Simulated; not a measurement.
# Br6Ti2Cs2, a composed functional: a self-consistent calculation at fixed positions

Program: an electronic-structure code (development build), plane waves with its own PAW datasets. The cell is strained, with displaced atoms. It was generated, and needn't be a real material.

## Input

Lengths are in Å, energies in eV and positions fractional. Keys for the starting density, mixing and convergence are left out.

```yaml
crystal:
  lattice:
    - [3.516771, 6.791392, 0.27872]
    - [-3.926637, 7.028028, 0.42193]
    - [-0.118912, 0.335885, 6.523839]
  atoms:
    - { symbol: Br, position: [0.207547, 0.16528, 0.253064] }
    - { symbol: Br, position: [0.836756, 0.301573, 0.693297] }
    - { symbol: Br, position: [0.714454, 0.135916, 0.253756] }
    - { symbol: Br, position: [0.802504, 0.881301, 0.748789] }
    - { symbol: Br, position: [0.164102, 0.648093, 0.249271] }
    - { symbol: Br, position: [0.362752, 0.787465, 0.71222] }
    - { symbol: Ti, position: [0.029215, 0.970614, 0.037554] }
    - { symbol: Ti, position: [0.991742, 0.992416, 0.45859] }
    - { symbol: Cs, position: [0.349052, 0.306472, 0.691012] }
    - { symbol: Cs, position: [0.669381, 0.674566, 0.281584] }
kpoints:
  mp_grid: { grid: [3, 3, 3], shift: [0.0, 0.0, 0.5] }
magnetization:
  spin_polarized: false
scf:
  occupations: { method: fermi_dirac }
  lower_state_search: "off"
hamiltonian:
  pseudopotentials: { kind: paw }
  xc: { exchange: b88, correlation: lyp }
basis:
  ecutwfc: 420
```

## Result

- Free energy: -33171.8569 eV per cell, -3317.1857 eV per atom (its zero depends on the PAW datasets)
- Energy extrapolated to zero smearing: -33171.7049 eV per cell
- Valence electrons: 84
- k-points at the start of the run: 14
- Spin: not polarised

Electrons near each atom are the smooth valence density's integral over a sphere (radii in Å: Br 1.40, Ti 1.40, Cs 1.40). The spheres may overlap, only waves up to 11 Å⁻¹ are summed, and the values aren't ionic charges.

| Atom | Electrons |
|---|---|
| Br 1 | 6.08 |
| Br 2 | 6.11 |
| Br 3 | 6.35 |
| Br 4 | 6.12 |
| Br 5 | 6.16 |
| Br 6 | 6.09 |
| Ti 7 | 10.78 |
| Ti 8 | 10.97 |
| Cs 9 | 6.69 |
| Cs 10 | 6.68 |

Long-wave Fourier components of the smooth valence density, as the integral over the cell of the density times exp(-iG·r), in electrons:

| h k l | d, Å | Re | Im |
|---|---|---|---|
| 1 1 0 | 6.873 | 19.9 | 3.09 |
| 0 1 0 | 6.703 | 22.6 | 1.49 |
| 0 0 1 | 6.496 | -7.49 | -5.91 |
| 1 0 0 | 6.382 | 17.8 | 0.15 |
| 1 1 1 | 4.977 | -0.66 | -1.38 |
| 0 1 1 | 4.859 | 3.77 | -0.68 |
| 1 0 1 | 4.595 | 0.68 | -9.03 |
| 1 0 -1 | 4.511 | 2.12 | 4.73 |
| 1 1 -1 | 4.501 | 0.53 | 2.65 |
| 0 1 -1 | 4.492 | -1.19 | 6.25 |
| 1 2 0 | 4.007 | 18.4 | 5.62 |
| 2 1 0 | 3.802 | 18.1 | 4.15 |
| 1 -1 0 | 3.715 | 17.1 | 1.89 |
| 1 2 1 | 3.583 | -3.80 | -3.97 |

This state isn't known to be the ground state.
